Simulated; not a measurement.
# WBi, PBE with spin-orbit coupling: a self-consistent calculation at fixed positions

Program: an electronic-structure code (development build), plane waves with its own PAW datasets. The cell is a known structure type with other elements put in, at an estimated volume. It was generated, and needn't be a real material.

## Input

Lengths are in Å, energies in eV and positions fractional. Keys for the starting density, mixing and convergence are left out.

```yaml
crystal:
  lattice:
    - [0.0, 2.916226, 2.916226]
    - [2.916226, 0.0, 2.916226]
    - [2.916226, 2.916226, 0.0]
  atoms:
    - { symbol: W, position: [0.0, 0.0, 0.0], spin: 1, spin_axis: [0.70711, 0.70711, 0.0] }
    - { symbol: Bi, position: [0.5, 0.5, 0.5] }
kpoints:
  mp_grid: { grid: [5, 5, 5], shift: [0.0, 0.0, 0.0] }
magnetization:
  noncollinear: true
  spin_orbit: true
scf:
  occupations: { method: fermi_dirac }
hamiltonian:
  pseudopotentials: { kind: paw_fr }
  xc: pbe
basis:
  ecutwfc: 420
```

## Result

- Free energy: -22844.2917 eV per cell, -11422.1459 eV per atom (its zero depends on the PAW datasets)
- Energy extrapolated to zero smearing: -22844.2584 eV per cell
- Valence electrons: 29
- k-points at the start of the run: 27
- Spin: spinor wavefunctions
- Total spin moment of the cell: about (1.6, 1.6, 0.0) μB

Electrons near each atom are the smooth valence density's integral over a sphere (radii in Å: W 1.40, Bi 1.40). The spheres may overlap, only waves up to 11 Å⁻¹ are summed, and the values aren't ionic charges. The spin moments are the program's own, under a smooth weight round each atom that overlaps its neighbours', so an atom can show some of a neighbour's spin and they needn't add up to the total.

| Atom | Electrons | Spin moment (x, y, z), μB |
|---|---|---|
| W 1 | 12.18 | 1.03, 1.03, 0.00 |
| Bi 2 | 13.07 | 0.00, 0.00, 0.00 |

Long-wave Fourier components of the smooth valence density, as its integral over the cell times exp(-iG·r), in electrons:

| h k l | d, Å | Re | Im |
|---|---|---|---|
| 0 0 1 | 3.367 | -0.63 | 0.00 |
| 0 1 0 | 3.367 | -0.64 | 0.00 |
| 1 0 0 | 3.367 | -0.64 | 0.00 |
| 1 1 1 | 3.367 | -0.63 | 0.00 |
| 0 1 1 | 2.916 | 14.7 | 0.00 |
| 1 0 1 | 2.916 | 14.7 | 0.00 |
| 1 1 0 | 2.916 | 14.7 | 0.00 |
| 0 1 -1 | 2.062 | 8.81 | 0.00 |
| 1 0 -1 | 2.062 | 8.81 | 0.00 |
| 1 1 2 | 2.062 | 8.81 | 0.00 |
| 1 2 1 | 2.062 | 8.81 | 0.00 |
| 1 -1 0 | 2.062 | 8.82 | 0.00 |
| 2 1 1 | 2.062 | 8.81 | 0.00 |
| 0 1 2 | 1.759 | -0.33 | 0.00 |

This state isn't known to be the ground state.
